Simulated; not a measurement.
# PtCs2I6, PBE: a self-consistent calculation at fixed positions

Program: an electronic-structure code (development build), plane waves with its own PAW datasets. The cell is a known structure type with other elements put in, then strained and with its atoms displaced. It was generated, and needn't be a real material.

## Input

Lengths are in Å, energies in eV and positions fractional. Keys for the starting density, mixing and convergence are left out.

```yaml
crystal:
  lattice:
    - [-4.408626, 4.390317, 4.508454]
    - [4.399127, -4.431553, 4.539323]
    - [4.414136, 4.437064, -4.548562]
  atoms:
    - { symbol: Pt, position: [0.968352, 0.011542, 0.98827] }
    - { symbol: Cs, position: [0.755467, 0.260792, 0.515946] }
    - { symbol: Cs, position: [0.238484, 0.725533, 0.533176] }
    - { symbol: I, position: [0.762833, 0.786186, 0.552617] }
    - { symbol: I, position: [0.820053, 0.225454, 0.05109] }
    - { symbol: I, position: [0.174267, 0.215251, 0.390204] }
    - { symbol: I, position: [0.207051, 0.766802, 0.98107] }
    - { symbol: I, position: [0.676159, 0.653726, 0.034235] }
    - { symbol: I, position: [0.329523, 0.363989, 0.01084] }
kpoints:
  mp_grid: { grid: [3, 3, 3], shift: [0.5, 0.0, 0.0] }
magnetization:
  spin_polarized: false
scf:
  occupations: { method: fermi_dirac, width: 0.0209 }
  lower_state_search: "off"
hamiltonian:
  pseudopotentials: { kind: paw }
  xc: pbe
basis:
  ecutwfc: 420
```

## Result

- Free energy: -68946.9288 eV per cell, -7660.7699 eV per atom (its zero depends on the PAW datasets)
- Energy extrapolated to zero smearing: -68946.9288 eV per cell
- Valence electrons: 138
- k-points at the start of the run: 14
- Spin: not polarised

Electrons near each atom are the smooth valence density's integral over a sphere (radii in Å: Pt 1.40, Cs 1.40, I 1.40). The spheres may overlap, only waves up to 11 Å⁻¹ are summed, and the values aren't ionic charges.

| Atom | Electrons |
|---|---|
| Pt 1 | 17.17 |
| Cs 2 | 6.69 |
| Cs 3 | 6.71 |
| I 4 | 15.12 |
| I 5 | 15.37 |
| I 6 | 15.20 |
| I 7 | 15.10 |
| I 8 | 15.03 |
| I 9 | 15.03 |

Long-wave Fourier components of the smooth valence density, as the integral over the cell of the density times exp(-iG·r), in electrons:

| h k l | d, Å | Re | Im |
|---|---|---|---|
| 0 1 -1 | 6.347 | 16.5 | -3.84 |
| 1 0 -1 | 6.320 | 9.64 | -0.12 |
| 0 1 0 | 6.306 | 6.59 | -0.02 |
| 1 0 0 | 6.290 | 20.8 | 4.07 |
| 0 0 1 | 6.241 | 35.1 | -8.45 |
| 1 -1 0 | 6.233 | 33.9 | 14.4 |
| 1 1 -1 | 4.524 | 47.6 | -0.70 |
| 1 -1 1 | 4.414 | 8.23 | -3.80 |
| 1 -1 -1 | 4.407 | 0.51 | 8.30 |
| 1 1 -2 | 3.676 | 16.3 | 7.88 |
| 0 2 -1 | 3.670 | 18.4 | -8.49 |
| 2 0 -1 | 3.652 | 10.2 | 10.8 |
| 1 1 0 | 3.649 | 13.5 | -2.51 |
| 0 1 -2 | 3.631 | -9.23 | 1.71 |

This state isn't known to be the ground state.
